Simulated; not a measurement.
# Zn2Mn4O8, PBE +U: a self-consistent calculation at fixed positions

Program: an electronic-structure code (development build), plane waves with its own PAW datasets. The cell is strained, with displaced atoms. It was generated, and needn't be a real material.

## Input

Lengths are in Å, energies in eV and positions fractional. Keys for the starting density, mixing and convergence are left out.

```yaml
crystal:
  lattice:
    - [0.000754, 5.737487, 0.000918]
    - [5.72938, 0.000754, 0.000429]
    - [2.864721, 2.868379, -4.627401]
  atoms:
    - { symbol: Zn, position: [0.996853, 0.980286, 0.994576] }
    - { symbol: Zn, position: [0.770921, 0.298236, 0.464802] }
    - { symbol: Mn, position: [0.87249, 0.61324, 0.755669], spin: 4.5 }
    - { symbol: Mn, position: [0.366926, 0.62515, 0.266777], spin: 4.5 }
    - { symbol: Mn, position: [0.367911, 0.600176, 0.757848], spin: -4.5 }
    - { symbol: Mn, position: [0.384986, 0.094629, 0.254043], spin: -4.5 }
    - { symbol: O, position: [0.632217, 0.396924, 0.228444] }
    - { symbol: O, position: [0.136832, 0.410286, 0.742772] }
    - { symbol: O, position: [0.162559, 0.38408, 0.216743] }
    - { symbol: O, position: [0.144605, 0.871406, 0.728937] }
    - { symbol: O, position: [0.123204, 0.862756, 0.270918] }
    - { symbol: O, position: [0.604082, 0.401288, 0.7794] }
    - { symbol: O, position: [0.599317, 0.85655, 0.249368] }
    - { symbol: O, position: [0.576938, 0.834027, 0.809535] }
kpoints:
  mp_grid: { grid: [4, 4, 4], shift: [0.0, 0.0, 0.0] }
magnetization:
  spin_polarized: true
scf:
  occupations: { method: fermi_dirac, width: 0.0438 }
hamiltonian:
  pseudopotentials: { kind: paw }
  xc: pbe
  hubbard:
    projectors: all-electron-ortho-atomic
    sites: [{ species: Mn, l: d, u_eff: 6.16 }]
basis:
  ecutwfc: 420
```

## Result

- Free energy: -26763.5020 eV per cell, -1911.6787 eV per atom (its zero depends on the PAW datasets)
- Energy extrapolated to zero smearing: -26763.5016 eV per cell
- Valence electrons: 132
- k-points at the start of the run: 36
- Spin: collinear
- Total spin moment of the cell: about 0.0 μB

Electrons near each atom are the smooth valence density's integral over a sphere (radii in Å: Zn 1.40, Mn 1.40, O 0.95). The spheres may overlap, only waves up to 11 Å⁻¹ are summed, and the values aren't ionic charges. The spin moments are the program's own, from other spheres that don't overlap.

| Atom | Electrons | Spin moment, μB |
|---|---|---|
| Zn 1 | 11.81 | 0.00 |
| Zn 2 | 11.71 | 0.00 |
| Mn 3 | 14.88 | 3.44 |
| Mn 4 | 15.13 | 3.29 |
| Mn 5 | 15.49 | -3.19 |
| Mn 6 | 14.83 | -3.40 |
| O 7 | 5.73 | 0.04 |
| O 8 | 5.83 | 0.01 |
| O 9 | 5.71 | -0.01 |
| O 10 | 5.74 | -0.06 |
| O 11 | 5.74 | 0.05 |
| O 12 | 5.83 | -0.05 |
| O 13 | 5.84 | -0.01 |
| O 14 | 5.63 | -0.02 |

Long-wave Fourier components of the smooth valence density, as the integral over the cell of the density times exp(-iG·r), in electrons:

| h k l | d, Å | Re | Im |
|---|---|---|---|
| 1 0 0 | 4.877 | -9.74 | -11.5 |
| 1 0 1 | 4.876 | -7.30 | 11.5 |
| 0 1 0 | 4.872 | -15.1 | 13.1 |
| 0 1 1 | 4.871 | -5.87 | -11.8 |
| 0 0 1 | 4.628 | 2.84 | -2.05 |
| 1 1 1 | 4.055 | -3.82 | 3.39 |
| 1 -1 0 | 4.054 | -2.27 | -2.13 |
| 1 1 0 | 3.050 | 17.0 | -4.10 |
| 1 -1 -1 | 3.050 | 17.2 | -2.86 |
| 1 1 2 | 3.049 | 16.9 | 4.96 |
| 1 -1 1 | 3.049 | 17.2 | 6.90 |
| 2 0 1 | 2.869 | 16.5 | -1.24 |
| 0 2 1 | 2.865 | 16.6 | 3.92 |
| 1 0 -1 | 2.718 | 15.2 | -18.4 |

This state isn't known to be the ground state.
